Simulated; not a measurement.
# Ni2Th, PBE: a self-consistent calculation at fixed positions

Program: an electronic-structure code (development build), plane waves with its own PAW datasets. The cell matches entry 2310903 of the Crystallography Open Database, at 1.036 times its volume per atom.

## Input

Lengths are in Å, energies in eV and positions fractional. Keys for the starting density, mixing and convergence are left out.

```yaml
crystal:
  lattice:
    - [1.998294, 3.461147, 0.0]
    - [-1.998294, 3.461147, 0.0]
    - [0.0, 0.0, 3.875174]
  atoms:
    - { symbol: Ni, position: [0.3333, 0.3334, 0.5] }
    - { symbol: Ni, position: [0.6666, 0.6667, 0.5] }
    - { symbol: Th, position: [0.0, 0.0, 0.0] }
kpoints:
  mp_grid: { grid: [5, 5, 5], shift: [0.0, 0.0, 0.0] }
magnetization:
  spin_polarized: false
scf:
  occupations: { method: fermi_dirac }
  lower_state_search: "off"
hamiltonian:
  pseudopotentials: { kind: paw }
  xc: pbe
basis:
  ecutwfc: 420
```

## Result

- Free energy: -24914.3664 eV per cell, -8304.7888 eV per atom (its zero depends on the PAW datasets)
- Energy extrapolated to zero smearing: -24914.2987 eV per cell
- Valence electrons: 48
- k-points at the start of the run: 27
- Spin: not polarised

Electrons near each atom are the smooth valence density's integral over a sphere (radii in Å: Ni 1.38, Th 1.40). The spheres may overlap, only waves up to 11 Å⁻¹ are summed, and the values aren't ionic charges.

| Atom | Electrons |
|---|---|
| Ni 1 | 17.89 |
| Ni 2 | 17.89 |
| Th 3 | 8.57 |

Long-wave Fourier components of the smooth valence density, as its integral over the cell times exp(-iG·r), in electrons:

| h k l | d, Å | Re | Im |
|---|---|---|---|
| 0 0 1 | 3.875 | -24.4 | 0.00 |
| 1 1 0 | 3.461 | -9.55 | 0.00 |
| 0 1 0 | 3.461 | -9.56 | 0.00 |
| 1 0 0 | 3.461 | -9.56 | 0.00 |
| 1 1 1 | 2.581 | 15.2 | 0.00 |
| 1 1 -1 | 2.581 | 15.2 | 0.00 |
| 0 1 1 | 2.581 | 15.2 | 0.00 |
| 0 1 -1 | 2.581 | 15.2 | 0.00 |
| 1 0 1 | 2.581 | 15.2 | 0.00 |
| 1 0 -1 | 2.581 | 15.2 | 0.00 |
| 1 2 0 | 1.998 | 21.9 | -0.01 |
| 2 1 0 | 1.998 | 21.9 | 0.01 |
| 1 -1 0 | 1.998 | 21.9 | 0.01 |
| 0 0 2 | 1.938 | 21.1 | 0.00 |

This state isn't known to be the ground state.
